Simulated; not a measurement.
# Ce2Li10, PBE +U: a self-consistent calculation at fixed positions

Program: an electronic-structure code (development build), plane waves with its own PAW datasets. The cell is a known structure type with other elements put in, at an estimated volume. It was generated, and needn't be a real material.

## Input

Lengths are in Å, energies in eV and positions fractional. Keys for the starting density, mixing and convergence are left out.

```yaml
crystal:
  lattice:
    - [5.07138664, 0.0, 0.0]
    - [-5.07138664, 8.78390651, 0.0]
    - [0.0, 0.0, 4.07608657]
  atoms:
    - { symbol: Ce, position: [0.0, 0.0, 0.0], spin: 1.0 }
    - { symbol: Ce, position: [0.0, 0.5, 0.0], spin: 1.0 }
    - { symbol: Li, position: [0.3333, 0.33335, 0.0] }
    - { symbol: Li, position: [0.3333, 0.83335, 0.0] }
    - { symbol: Li, position: [0.6666, 0.16665, 0.0] }
    - { symbol: Li, position: [0.6666, 0.66665, 0.0] }
    - { symbol: Li, position: [0.5, 0.0, 0.5] }
    - { symbol: Li, position: [0.5, 0.5, 0.5] }
    - { symbol: Li, position: [0.5, 0.25, 0.5] }
    - { symbol: Li, position: [0.5, 0.75, 0.5] }
    - { symbol: Li, position: [0.0, 0.25, 0.5] }
    - { symbol: Li, position: [0.0, 0.75, 0.5] }
kpoints:
  mp_grid: { grid: [4, 2, 5], shift: [0.0, 0.5, 0.0] }
magnetization:
  spin_polarized: true
scf:
  occupations: { method: fermi_dirac, width: 0.1364 }
hamiltonian:
  pseudopotentials: { kind: paw }
  xc: pbe
  hubbard:
    projectors: all-electron-ortho-atomic
    sites: [{ species: Ce, l: f, u: 3.73, j: 0.73 }]
basis:
  ecutwfc: 420
```

## Result

- Free energy: -15192.0280 eV per cell, -1266.0023 eV per atom (its zero depends on the PAW datasets)
- Energy extrapolated to zero smearing: -15191.7767 eV per cell
- Valence electrons: 54
- k-points at the start of the run: 20 (the crystal's symmetry wasn't imposed)
- Spin: collinear
- Total spin moment of the cell: about 3.2 μB

Electrons near each atom are the smooth valence density's integral over a sphere (radii in Å: Ce 1.40, Li 1.40). The spheres may overlap, only waves up to 11 Å⁻¹ are summed, and the values aren't ionic charges. The spin moments are the program's own, from other spheres that don't overlap.

| Atom | Electrons | Spin moment, μB |
|---|---|---|
| Ce 1 | 9.42 | 1.09 |
| Ce 2 | 9.42 | 1.09 |
| Li 3 | 3.02 | 0.02 |
| Li 4 | 3.02 | 0.02 |
| Li 5 | 3.02 | 0.02 |
| Li 6 | 3.02 | 0.02 |
| Li 7 | 2.95 | 0.02 |
| Li 8 | 2.95 | 0.02 |
| Li 9 | 2.94 | 0.02 |
| Li 10 | 2.94 | 0.02 |
| Li 11 | 2.94 | 0.02 |
| Li 12 | 2.94 | 0.02 |

Long-wave Fourier components of the smooth valence density, as its integral over the cell times exp(-iG·r), in electrons:

| h k l | d, Å | Re | Im |
|---|---|---|---|
| 0 2 0 | 4.392 | 5.54 | 0.00 |
| 1 0 0 | 4.392 | 5.52 | 0.00 |
| 1 -2 0 | 4.392 | 5.52 | 0.00 |
| 0 0 1 | 4.076 | 9.43 | 0.00 |
| 0 2 1 | 2.988 | 9.01 | 0.00 |
| 0 2 -1 | 2.988 | 9.01 | 0.00 |
| 1 0 1 | 2.988 | 9.01 | 0.00 |
| 1 0 -1 | 2.988 | 9.01 | 0.00 |
| 1 -2 1 | 2.988 | 9.01 | 0.00 |
| 1 -2 -1 | 2.988 | 9.01 | 0.00 |
| 1 2 0 | 2.536 | 9.84 | 0.00 |
| 1 -4 0 | 2.536 | 9.84 | 0.00 |
| 2 -2 0 | 2.536 | 9.85 | 0.00 |
| 0 4 0 | 2.196 | 10.8 | 0.00 |

This state isn't known to be the ground state. An open f shell has many self-consistent states, and a run often ends in a higher one.
